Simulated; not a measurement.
# Ni4Mg4Pr4, r2SCAN: a self-consistent calculation at fixed positions

Program: an electronic-structure code (development build), plane waves with its own PAW datasets. The cell is a known structure type with other elements put in, at an estimated volume. It was generated, and needn't be a real material.

## Input

Lengths are in Å, energies in eV and positions fractional. Keys for the starting density, mixing and convergence are left out.

```yaml
crystal:
  lattice:
    - [7.175582, 0.0, 0.0]
    - [0.0, 4.136385, 0.0]
    - [0.0, 0.0, 8.645759]
  atoms:
    - { symbol: Ni, position: [0.2516, 0.25, 0.3715] }
    - { symbol: Ni, position: [0.2484, 0.75, 0.8715] }
    - { symbol: Ni, position: [0.7516, 0.25, 0.1285] }
    - { symbol: Ni, position: [0.7484, 0.75, 0.6285] }
    - { symbol: Mg, position: [0.1349, 0.25, 0.0564] }
    - { symbol: Mg, position: [0.3651, 0.75, 0.5564] }
    - { symbol: Mg, position: [0.6349, 0.25, 0.4436] }
    - { symbol: Mg, position: [0.8651, 0.75, 0.9436] }
    - { symbol: Pr, position: [0.0366, 0.25, 0.6788] }
    - { symbol: Pr, position: [0.4634, 0.75, 0.1788] }
    - { symbol: Pr, position: [0.5366, 0.25, 0.8212] }
    - { symbol: Pr, position: [0.9634, 0.75, 0.3212] }
kpoints:
  mp_grid: { grid: [3, 4, 2], shift: [0.5, 0.0, 0.0] }
magnetization:
  spin_polarized: false
scf:
  occupations: { method: fermi_dirac }
hamiltonian:
  pseudopotentials: { kind: paw }
  xc: r2scan
basis:
  ecutwfc: 500
```

## Result

- Free energy: -58878.6053 eV per cell, -4906.5504 eV per atom (its zero depends on the PAW datasets)
- Energy extrapolated to zero smearing: -58877.9253 eV per cell
- Valence electrons: 164
- k-points at the start of the run: 14 (the crystal's symmetry wasn't imposed)
- Spin: not polarised

Electrons near each atom are the smooth valence density's integral over a sphere (radii in Å: Ni 1.38, Mg 1.40, Pr 1.40). The spheres may overlap, only waves up to 11 Å⁻¹ are summed, and the values aren't ionic charges.

| Atom | Electrons |
|---|---|
| Ni 1 | 17.53 |
| Ni 2 | 17.53 |
| Ni 3 | 17.53 |
| Ni 4 | 17.53 |
| Mg 5 | 9.04 |
| Mg 6 | 9.04 |
| Mg 7 | 9.04 |
| Mg 8 | 9.04 |
| Pr 9 | 10.41 |
| Pr 10 | 10.41 |
| Pr 11 | 10.41 |
| Pr 12 | 10.41 |

Long-wave Fourier components of the smooth valence density, as its integral over the cell times exp(-iG·r), in electrons:

| h k l | d, Å | Re | Im |
|---|---|---|---|
| 1 0 1 | 5.522 | 5.78 | 0.00 |
| 1 0 -1 | 5.522 | 5.78 | 0.00 |
| 0 0 2 | 4.323 | 1.36 | 0.00 |
| 0 1 1 | 3.731 | -28.0 | 0.00 |
| 0 1 -1 | 3.731 | 28.0 | 0.00 |
| 1 0 2 | 3.703 | 39.4 | 0.00 |
| 1 0 -2 | 3.703 | -39.4 | 0.00 |
| 2 0 0 | 3.588 | -38.0 | 0.00 |
| 2 0 1 | 3.314 | 0.69 | 0.00 |
| 2 0 -1 | 3.314 | -0.69 | 0.00 |
| 1 1 1 | 3.311 | 21.1 | 0.00 |
| 1 1 -1 | 3.311 | 21.1 | 0.00 |
| 1 -1 1 | 3.311 | -21.1 | 0.00 |
| 1 -1 -1 | 3.311 | -21.1 | 0.00 |

This state isn't known to be the ground state.
